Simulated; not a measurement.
# Mn6Ca8, a composed functional: a self-consistent calculation at fixed positions

Program: an electronic-structure code (development build), plane waves with its own PAW datasets. The cell is a known structure type with other elements put in, at an estimated volume. It was generated, and needn't be a real material.

## Input

Lengths are in Å, energies in eV and positions fractional. Keys for the starting density, mixing and convergence are left out.

```yaml
crystal:
  lattice:
    - [-4.360145, 4.360145, 4.360145]
    - [4.360145, -4.360145, 4.360145]
    - [4.360145, 4.360145, -4.360145]
  atoms:
    - { symbol: Mn, position: [0.25, 0.625, 0.375] }
    - { symbol: Mn, position: [0.375, 0.25, 0.625] }
    - { symbol: Mn, position: [0.75, 0.875, 0.125] }
    - { symbol: Mn, position: [0.125, 0.75, 0.875] }
    - { symbol: Mn, position: [0.625, 0.375, 0.25] }
    - { symbol: Mn, position: [0.875, 0.125, 0.75] }
    - { symbol: Ca, position: [0.1456, 0.1456, 0.1456] }
    - { symbol: Ca, position: [0.8544, 0.5, 0.0] }
    - { symbol: Ca, position: [0.5, 0.0, 0.3544] }
    - { symbol: Ca, position: [0.0, 0.8544, 0.5] }
    - { symbol: Ca, position: [0.3544, 0.5, 0.0] }
    - { symbol: Ca, position: [0.6456, 0.6456, 0.6456] }
    - { symbol: Ca, position: [0.0, 0.3544, 0.5] }
    - { symbol: Ca, position: [0.5, 0.0, 0.8544] }
kpoints:
  mp_grid: { grid: [3, 3, 3], shift: [0.5, 0.5, 0.5] }
magnetization:
  spin_polarized: false
scf:
  occupations: { method: gaussian, width: 0.0134 }
  lower_state_search: "off"
hamiltonian:
  pseudopotentials: { kind: paw }
  xc: { exchange: r2scan, correlation: pbe }
basis:
  ecutwfc: 500
```

## Result

- Free energy: -37969.6621 eV per cell, -2712.1187 eV per atom (its zero depends on the PAW datasets)
- Energy extrapolated to zero smearing: -37969.6615 eV per cell
- Valence electrons: 170
- k-points at the start of the run: 4
- Spin: not polarised

Electrons near each atom are the smooth valence density's integral over a sphere (radii in Å: Mn 1.40, Ca 1.40). The spheres may overlap, only waves up to 11 Å⁻¹ are summed, and the values aren't ionic charges.

| Atom | Electrons |
|---|---|
| Mn 1 | 14.13 |
| Mn 2 | 14.13 |
| Mn 3 | 14.13 |
| Mn 4 | 14.13 |
| Mn 5 | 14.13 |
| Mn 6 | 14.13 |
| Ca 7 | 8.54 |
| Ca 8 | 8.54 |
| Ca 9 | 8.54 |
| Ca 10 | 8.54 |
| Ca 11 | 8.54 |
| Ca 12 | 8.54 |
| Ca 13 | 8.54 |
| Ca 14 | 8.54 |

Long-wave Fourier components of the smooth valence density, as its integral over the cell times exp(-iG·r), in electrons:

| h k l | d, Å | Re | Im |
|---|---|---|---|
| 0 1 1 | 3.560 | 6.85 | 20.0 |
| 0 1 -2 | 3.560 | 6.85 | 20.0 |
| 0 2 -1 | 3.560 | -6.85 | 20.0 |
| 1 0 1 | 3.560 | 6.85 | 20.0 |
| 1 0 -2 | 3.560 | -6.85 | -20.0 |
| 1 1 0 | 3.560 | 6.85 | 20.0 |
| 1 1 -2 | 3.560 | -6.85 | -20.0 |
| 1 -2 0 | 3.560 | 6.85 | 20.0 |
| 1 -2 1 | 3.560 | -6.85 | -20.0 |
| 2 0 -1 | 3.560 | 6.85 | -20.0 |
| 2 -1 0 | 3.560 | -6.85 | 20.0 |
| 2 -1 -1 | 3.560 | -6.85 | 20.0 |
| 0 0 2 | 3.083 | -3.90 | 0.00 |
| 0 2 0 | 3.083 | -3.90 | 0.00 |

This state isn't known to be the ground state.
